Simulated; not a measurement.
# CrO2H4, r2SCAN: a self-consistent calculation at fixed positions

Program: an electronic-structure code (development build), plane waves with its own PAW datasets. The system is an isolated atom, molecule or cluster in a periodic box.

## Input

Lengths are in Å, energies in eV and positions fractional. Keys for the starting density, mixing and convergence are left out.

```yaml
crystal:
  lattice:
    - [14.444248, 0.0, 0.0]
    - [0.0, 14.444248, 0.0]
    - [0.0, 0.0, 14.444248]
  atoms:
    - { symbol: Cr, position: [0.5, 0.5, 0.5], spin: 3 }
    - { symbol: O, position: [0.5, 0.5, 0.632947975] }
    - { symbol: H, position: [0.5, 0.553723806, 0.67324083] }
    - { symbol: H, position: [0.5, 0.446276194, 0.67324083] }
    - { symbol: O, position: [0.5, 0.5, 0.367052025] }
    - { symbol: H, position: [0.5, 0.553723806, 0.32675917] }
    - { symbol: H, position: [0.5, 0.446276194, 0.32675917] }
kpoints:
  mp_grid: { grid: [1, 1, 1], shift: [0.0, 0.0, 0.0] }
magnetization:
  spin_polarized: true
scf:
  occupations: { method: fermi_dirac }
hamiltonian:
  pseudopotentials: { kind: paw }
  xc: r2scan
basis:
  ecutwfc: 500
```

## Result

- Free energy: -4580.1306 eV per cell, -654.3044 eV per atom (its zero depends on the PAW datasets)
- Energy extrapolated to zero smearing: -4580.1286 eV per cell
- Valence electrons: 30
- k-points at the start of the run: 1
- Spin: collinear
- Total spin moment of the cell: about 4.0 μB

Electrons near each atom are the smooth valence density's integral over a sphere (radii in Å: Cr 1.40, O 0.95, H 0.66). The spheres may overlap, only waves up to 11 Å⁻¹ are summed, and the values aren't ionic charges. The spin moments are the program's own, from other spheres that don't overlap.

| Atom | Electrons | Spin moment, μB |
|---|---|---|
| Cr 1 | 13.37 | 3.17 |
| O 2 | 6.06 | -0.01 |
| H 3 | 1.03 | 0.00 |
| H 4 | 1.03 | 0.00 |
| O 5 | 6.06 | -0.01 |
| H 6 | 1.03 | 0.00 |
| H 7 | 1.03 | 0.00 |

Long-wave Fourier components of the smooth valence density, as its integral over the cell times exp(-iG·r), in electrons:

| h k l | d, Å | Re | Im |
|---|---|---|---|
| 0 0 1 | 14.444 | -23.7 | 0.00 |
| 0 1 0 | 14.444 | -29.1 | 0.00 |
| 1 0 0 | 14.444 | -29.3 | 0.00 |
| 0 1 1 | 10.214 | 23.1 | 0.00 |
| 0 1 -1 | 10.214 | 23.1 | 0.00 |
| 1 0 1 | 10.214 | 23.2 | 0.00 |
| 1 0 -1 | 10.214 | 23.2 | 0.00 |
| 1 1 0 | 10.214 | 28.5 | 0.00 |
| 1 -1 0 | 10.214 | 28.5 | 0.00 |
| 1 1 1 | 8.339 | -22.6 | 0.00 |
| 1 1 -1 | 8.339 | -22.6 | 0.00 |
| 1 -1 1 | 8.339 | -22.6 | 0.00 |
| 1 -1 -1 | 8.339 | -22.6 | 0.00 |
| 0 0 2 | 7.222 | 10.3 | 0.00 |

This state isn't known to be the ground state.
